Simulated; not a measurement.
# Si4N6Na2, r2SCAN: a self-consistent calculation at fixed positions

Program: an electronic-structure code (development build), plane waves with its own PAW datasets. The cell is strained, with displaced atoms. It was generated, and needn't be a real material.

## Input

Lengths are in Å, energies in eV and positions fractional. Keys for the starting density, mixing and convergence are left out.

```yaml
crystal:
  lattice:
    - [4.701454, 2.669367, 0.04283]
    - [4.867247, -2.954667, 0.041521]
    - [-0.043458, -0.00116, -4.970967]
  atoms:
    - { symbol: Si, position: [0.997602, 0.33862, 0.980476] }
    - { symbol: Si, position: [0.969763, 0.674117, 0.492416] }
    - { symbol: Si, position: [0.661464, 0.987994, 0.998227] }
    - { symbol: Si, position: [0.301271, 0.013431, 0.526997] }
    - { symbol: "N", position: [0.088019, 0.390217, 0.658352] }
    - { symbol: "N", position: [0.921087, 0.626133, 0.140533] }
    - { symbol: "N", position: [0.621495, 0.930032, 0.649614] }
    - { symbol: "N", position: [0.396395, 0.037743, 0.112881] }
    - { symbol: "N", position: [0.190819, 0.805298, 0.508162] }
    - { symbol: "N", position: [0.802043, 0.168126, 0.022093] }
    - { symbol: Na, position: [0.342789, 0.654274, 0.039566] }
    - { symbol: Na, position: [0.625426, 0.369725, 0.532924] }
kpoints:
  mp_grid: { grid: [4, 4, 4], shift: [0.5, 0.5, 0.0] }
magnetization:
  spin_polarized: false
scf:
  occupations: { method: cold, width: 0.0232 }
  lower_state_search: "off"
hamiltonian:
  pseudopotentials: { kind: paw }
  xc: r2scan
basis:
  ecutwfc: 500
```

## Result

- Free energy: -7851.4264 eV per cell, -654.2855 eV per atom (its zero depends on the PAW datasets)
- Energy extrapolated to zero smearing: -7851.4264 eV per cell
- Valence electrons: 64
- k-points at the start of the run: 32
- Spin: not polarised

Electrons near each atom are the smooth valence density's integral over a sphere (radii in Å: Si 1.40, N 1.02, Na 1.40). The spheres may overlap, only waves up to 11 Å⁻¹ are summed, and the values aren't ionic charges.

| Atom | Electrons |
|---|---|
| Si 1 | 5.14 |
| Si 2 | 5.51 |
| Si 3 | 6.81 |
| Si 4 | 5.29 |
| N 5 | 5.29 |
| N 6 | 5.26 |
| N 7 | 5.31 |
| N 8 | 5.31 |
| N 9 | 5.33 |
| N 10 | 5.27 |
| Na 11 | 8.42 |
| Na 12 | 8.35 |

Long-wave Fourier components of the smooth valence density, as the integral over the cell of the density times exp(-iG·r), in electrons:

| h k l | d, Å | Re | Im |
|---|---|---|---|
| 0 1 0 | 4.972 | -1.64 | 2.36 |
| 0 0 1 | 4.970 | 1.20 | 0.81 |
| 1 1 0 | 4.777 | 2.73 | 1.29 |
| 1 0 0 | 4.721 | -3.29 | -0.51 |
| 0 1 -1 | 3.530 | -2.25 | 2.78 |
| 0 1 1 | 3.501 | 6.47 | 2.71 |
| 1 1 -1 | 3.475 | -0.88 | 1.53 |
| 1 0 -1 | 3.440 | 2.45 | -1.94 |
| 1 1 1 | 3.414 | -1.42 | -1.98 |
| 1 0 1 | 3.407 | -1.89 | -2.52 |
| 1 2 0 | 2.844 | -8.92 | -0.53 |
| 1 -1 0 | 2.808 | -14.4 | 0.17 |
| 2 1 0 | 2.703 | -10.8 | -0.52 |
| 0 2 0 | 2.486 | -0.85 | 0.69 |

This state isn't known to be the ground state.
